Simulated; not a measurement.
# Sr2CrFeO6, LDA: a self-consistent calculation at fixed positions

Program: an electronic-structure code (development build), plane waves with its own PAW datasets. The cell is a known structure type with other elements put in, at an estimated volume. It was generated, and needn't be a real material.

## Input

Lengths are in Å, energies in eV and positions fractional. Keys for the starting density, mixing and convergence are left out.

```yaml
crystal:
  lattice:
    - [0.0, 5.55745137, 0.0]
    - [5.55745137, 0.0, 0.0]
    - [2.77872569, 2.77872569, -3.94288923]
  atoms:
    - { symbol: Sr, position: [0.75, 0.25, 0.5] }
    - { symbol: Sr, position: [0.25, 0.75, 0.5] }
    - { symbol: Cr, position: [0.5, 0.5, 0.0], spin: 3.0 }
    - { symbol: Fe, position: [0.0, 0.0, 0.0], spin: -4.0 }
    - { symbol: O, position: [0.235, 0.235, 0.53] }
    - { symbol: O, position: [0.765, 0.765, 0.47] }
    - { symbol: O, position: [0.248, 0.248, 0.0] }
    - { symbol: O, position: [0.248, 0.752, 0.0] }
    - { symbol: O, position: [0.752, 0.752, 0.0] }
    - { symbol: O, position: [0.752, 0.248, 0.0] }
kpoints:
  mp_grid: { grid: [4, 4, 5], shift: [0.0, 0.0, 0.0] }
magnetization:
  spin_polarized: true
scf:
  occupations: { method: fermi_dirac, width: 0.048 }
hamiltonian:
  pseudopotentials: { kind: paw }
  xc: lda
total_charge: 1
basis:
  ecutwfc: 420
```

## Result

- Free energy: -17979.1168 eV per cell, -1797.9117 eV per atom (its zero depends on the PAW datasets)
- Energy extrapolated to zero smearing: -17979.0956 eV per cell
- Valence electrons: 85
- k-points at the start of the run: 27
- Spin: collinear
- Total spin moment of the cell: about -1.8 μB

Electrons near each atom are the smooth valence density's integral over a sphere (radii in Å: Sr 1.40, Cr 1.40, Fe 1.40, O 0.95). The spheres may overlap, only waves up to 11 Å⁻¹ are summed, and the values aren't ionic charges. The spin moments are the program's own, from other spheres that don't overlap.

| Atom | Electrons | Spin moment, μB |
|---|---|---|
| Sr 1 | 7.98 | -0.01 |
| Sr 2 | 7.98 | -0.01 |
| Cr 3 | 13.72 | 1.11 |
| Fe 4 | 16.68 | -2.17 |
| O 5 | 5.56 | -0.14 |
| O 6 | 5.56 | -0.14 |
| O 7 | 5.55 | -0.06 |
| O 8 | 5.55 | -0.07 |
| O 9 | 5.55 | -0.06 |
| O 10 | 5.55 | -0.07 |

Long-wave Fourier components of the smooth valence density, as its integral over the cell times exp(-iG·r), in electrons:

| h k l | d, Å | Re | Im |
|---|---|---|---|
| 0 1 1 | 4.543 | 3.33 | 0.00 |
| 1 0 1 | 4.543 | 3.33 | 0.00 |
| 0 1 0 | 4.543 | 3.33 | 0.00 |
| 1 0 0 | 4.543 | 3.33 | 0.00 |
| 0 0 1 | 3.943 | 21.4 | 0.00 |
| 1 1 1 | 3.930 | 21.2 | 0.00 |
| 1 -1 0 | 3.930 | 21.2 | 0.00 |
| 1 1 0 | 2.783 | 19.5 | 0.00 |
| 1 1 2 | 2.783 | 19.5 | 0.00 |
| 1 -1 1 | 2.783 | 19.5 | 0.00 |
| 1 -1 -1 | 2.783 | 19.5 | 0.00 |
| 0 2 1 | 2.779 | 19.3 | 0.00 |
| 2 0 1 | 2.779 | 19.3 | 0.00 |
| 1 2 2 | 2.370 | 2.43 | 0.00 |

This state isn't known to be the ground state.
